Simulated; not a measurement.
# TbSb, r2SCAN: a self-consistent calculation at fixed positions

Program: an electronic-structure code (development build), plane waves with its own PAW datasets. The cell is strained, with displaced atoms. It was generated, and needn't be a real material.

## Input

Lengths are in Å, energies in eV and positions fractional. Keys for the starting density, mixing and convergence are left out.

```yaml
crystal:
  lattice:
    - [0.006828, 3.14465, 3.096752]
    - [3.165635, 0.011915, 3.091665]
    - [3.232251, 3.206178, -0.0547]
  atoms:
    - { symbol: Tb, position: [0.554215, 0.477001, 0.473626] }
    - { symbol: Sb, position: [0.995089, 0.964371, 0.01325] }
kpoints:
  mp_grid: { grid: [5, 5, 5], shift: [0.5, 0.0, 0.5] }
magnetization:
  spin_polarized: false
scf:
  occupations: { method: cold, width: 0.2488 }
hamiltonian:
  pseudopotentials: { kind: paw }
  xc: r2scan
basis:
  ecutwfc: 500
```

## Result

- Free energy: -16452.8489 eV per cell, -8226.4245 eV per atom (its zero depends on the PAW datasets)
- Energy extrapolated to zero smearing: -16452.8512 eV per cell
- Valence electrons: 34
- k-points at the start of the run: 63
- Spin: not polarised

Electrons near each atom are the smooth valence density's integral over a sphere (radii in Å: Tb 1.40, Sb 1.40). The spheres may overlap, only waves up to 11 Å⁻¹ are summed, and the values aren't ionic charges.

| Atom | Electrons |
|---|---|
| Tb 1 | 16.70 |
| Sb 2 | 13.30 |

Long-wave Fourier components of the smooth valence density, as its integral over the cell times exp(-iG·r), in electrons:

| h k l | d, Å | Re | Im |
|---|---|---|---|
| 0 0 1 | 3.721 | -2.63 | -3.08 |
| 1 1 1 | 3.636 | -2.92 | 2.18 |
| 1 0 0 | 3.626 | -2.02 | 4.72 |
| 0 1 0 | 3.619 | -2.90 | 0.41 |
| 0 1 1 | 3.195 | 20.8 | 4.99 |
| 1 0 1 | 3.168 | 21.1 | -2.58 |
| 1 1 0 | 3.121 | 20.5 | 0.03 |
| 1 1 2 | 2.276 | 15.6 | 1.81 |
| 1 0 -1 | 2.253 | 14.4 | -3.55 |
| 0 1 -1 | 2.241 | 15.1 | 1.81 |
| 1 -1 0 | 2.224 | 14.2 | -5.37 |
| 1 2 1 | 2.212 | 14.7 | 3.50 |
| 2 1 1 | 2.207 | 14.5 | -1.85 |
| 0 1 2 | 1.946 | -1.06 | -3.11 |

This state isn't known to be the ground state.
